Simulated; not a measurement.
# Os2Ga4, PBE: a self-consistent calculation at fixed positions

Program: an electronic-structure code (development build), plane waves with its own PAW datasets. The cell is strained, with displaced atoms. It was generated, and needn't be a real material.

## Input

Lengths are in Å, energies in eV and positions fractional. Keys for the starting density, mixing and convergence are left out.

```yaml
crystal:
  lattice:
    - [-0.08408, 4.953545, -0.027955]
    - [-0.051696, -2.502566, 4.494939]
    - [4.182268, 2.403673, -0.102302]
  atoms:
    - { symbol: Os, position: [0.971192, 0.03026, 0.943659] }
    - { symbol: Os, position: [0.30589, 0.559693, 0.496086] }
    - { symbol: Ga, position: [0.71322, 0.998113, 0.640013] }
    - { symbol: Ga, position: [0.385161, 0.957615, 0.275775] }
    - { symbol: Ga, position: [0.510646, 0.451177, 0.870762] }
    - { symbol: Ga, position: [0.861867, 0.456179, 0.162532] }
kpoints:
  mp_grid: { grid: [5, 4, 4], shift: [0.0, 0.0, 0.5] }
magnetization:
  spin_polarized: false
scf:
  occupations: { method: fermi_dirac }
  lower_state_search: "off"
hamiltonian:
  pseudopotentials: { kind: paw }
  xc: pbe
basis:
  ecutwfc: 420
```

## Result

- Free energy: -37899.2960 eV per cell, -6316.5493 eV per atom (its zero depends on the PAW datasets)
- Energy extrapolated to zero smearing: -37899.2811 eV per cell
- Valence electrons: 84
- k-points at the start of the run: 40
- Spin: not polarised

Electrons near each atom are the smooth valence density's integral over a sphere (radii in Å: Os 1.40, Ga 1.40). The spheres may overlap, only waves up to 11 Å⁻¹ are summed, and the values aren't ionic charges.

| Atom | Electrons |
|---|---|
| Os 1 | 15.02 |
| Os 2 | 14.86 |
| Ga 3 | 12.54 |
| Ga 4 | 12.48 |
| Ga 5 | 12.30 |
| Ga 6 | 12.34 |

Long-wave Fourier components of the smooth valence density, as its integral over the cell times exp(-iG·r), in electrons:

| h k l | d, Å | Re | Im |
|---|---|---|---|
| 0 1 0 | 4.478 | 1.18 | -1.02 |
| 0 0 1 | 4.220 | 3.60 | 0.23 |
| 1 0 0 | 3.920 | -6.45 | 3.16 |
| 1 -1 0 | 3.887 | -0.10 | 11.5 |
| 1 -1 1 | 3.855 | -0.32 | 6.60 |
| 1 0 1 | 3.763 | 4.18 | 8.25 |
| 0 1 -1 | 3.138 | -3.33 | -12.1 |
| 0 1 1 | 3.008 | 1.97 | -5.84 |
| 2 -1 1 | 2.475 | -3.13 | -6.17 |
| 1 -2 1 | 2.472 | -5.79 | 7.85 |
| 1 1 0 | 2.471 | 10.1 | 0.93 |
| 1 -2 0 | 2.447 | 0.57 | 11.3 |
| 1 0 -1 | 2.412 | 15.2 | 10.4 |
| 1 1 1 | 2.399 | -12.5 | 2.01 |

This state isn't known to be the ground state.
